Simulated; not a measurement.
# Si4Lu2C4, PBE: a self-consistent calculation at fixed positions

Program: an electronic-structure code (development build), plane waves with its own PAW datasets. The cell is a known structure type with other elements put in, then strained and with its atoms displaced. It was generated, and needn't be a real material.

## Input

Lengths are in Å, energies in eV and positions fractional. Keys for the starting density, mixing and convergence are left out.

```yaml
crystal:
  lattice:
    - [5.885676, -0.002977, -0.004319]
    - [-0.002977, 5.891657, 0.011938]
    - [-0.00284, 0.00785, 3.874887]
  atoms:
    - { symbol: Si, position: [0.368041, 0.867484, 0.507438] }
    - { symbol: Si, position: [0.136493, 0.35753, 0.503993] }
    - { symbol: Si, position: [0.636774, 0.143394, 0.49044] }
    - { symbol: Si, position: [0.866086, 0.64189, 0.503118] }
    - { symbol: Lu, position: [0.995454, 0.00304, 0.00079] }
    - { symbol: Lu, position: [0.502486, 0.502613, 0.99543] }
    - { symbol: C, position: [0.163312, 0.657216, 0.495441] }
    - { symbol: C, position: [0.337941, 0.167855, 0.505019] }
    - { symbol: C, position: [0.84578, 0.332747, 0.504614] }
    - { symbol: C, position: [0.665339, 0.842158, 0.498723] }
kpoints:
  mp_grid: { grid: [3, 3, 5], shift: [0.0, 0.0, 0.5] }
magnetization:
  spin_polarized: false
scf:
  occupations: { method: fermi_dirac, width: 0.0879 }
  lower_state_search: "off"
hamiltonian:
  pseudopotentials: { kind: paw }
  xc: pbe
basis:
  ecutwfc: 420
```

## Result

- Free energy: -33005.6959 eV per cell, -3300.5696 eV per atom (its zero depends on the PAW datasets)
- Energy extrapolated to zero smearing: -33005.6489 eV per cell
- Valence electrons: 82
- k-points at the start of the run: 23
- Spin: not polarised

Electrons near each atom are the smooth valence density's integral over a sphere (radii in Å: Si 1.40, Lu 1.40, C 1.06). The spheres may overlap, only waves up to 11 Å⁻¹ are summed, and the values aren't ionic charges.

| Atom | Electrons |
|---|---|
| Si 1 | 5.04 |
| Si 2 | 5.35 |
| Si 3 | 5.19 |
| Si 4 | 5.08 |
| Lu 5 | 22.89 |
| Lu 6 | 22.88 |
| C 7 | 4.30 |
| C 8 | 4.38 |
| C 9 | 4.36 |
| C 10 | 4.35 |

Long-wave Fourier components of the smooth valence density, as its integral over the cell times exp(-iG·r), in electrons:

| h k l | d, Å | Re | Im |
|---|---|---|---|
| 0 1 0 | 5.892 | 0.09 | -0.43 |
| 1 0 0 | 5.886 | 0.16 | 0.94 |
| 1 -1 0 | 4.166 | 33.2 | 1.33 |
| 1 1 0 | 4.162 | 32.9 | -0.18 |
| 0 0 1 | 3.875 | 19.9 | 0.60 |
| 0 1 1 | 3.244 | 0.06 | -0.41 |
| 1 0 -1 | 3.239 | -0.23 | 1.42 |
| 1 0 1 | 3.234 | -0.05 | 0.26 |
| 0 1 -1 | 3.231 | -0.10 | 0.83 |
| 0 2 0 | 2.946 | 28.7 | -1.20 |
| 2 0 0 | 2.943 | 29.2 | 0.62 |
| 1 -1 -1 | 2.843 | 37.0 | 0.04 |
| 1 1 1 | 2.838 | 37.6 | -0.28 |
| 1 1 -1 | 2.833 | 37.0 | -0.86 |

This state isn't known to be the ground state.
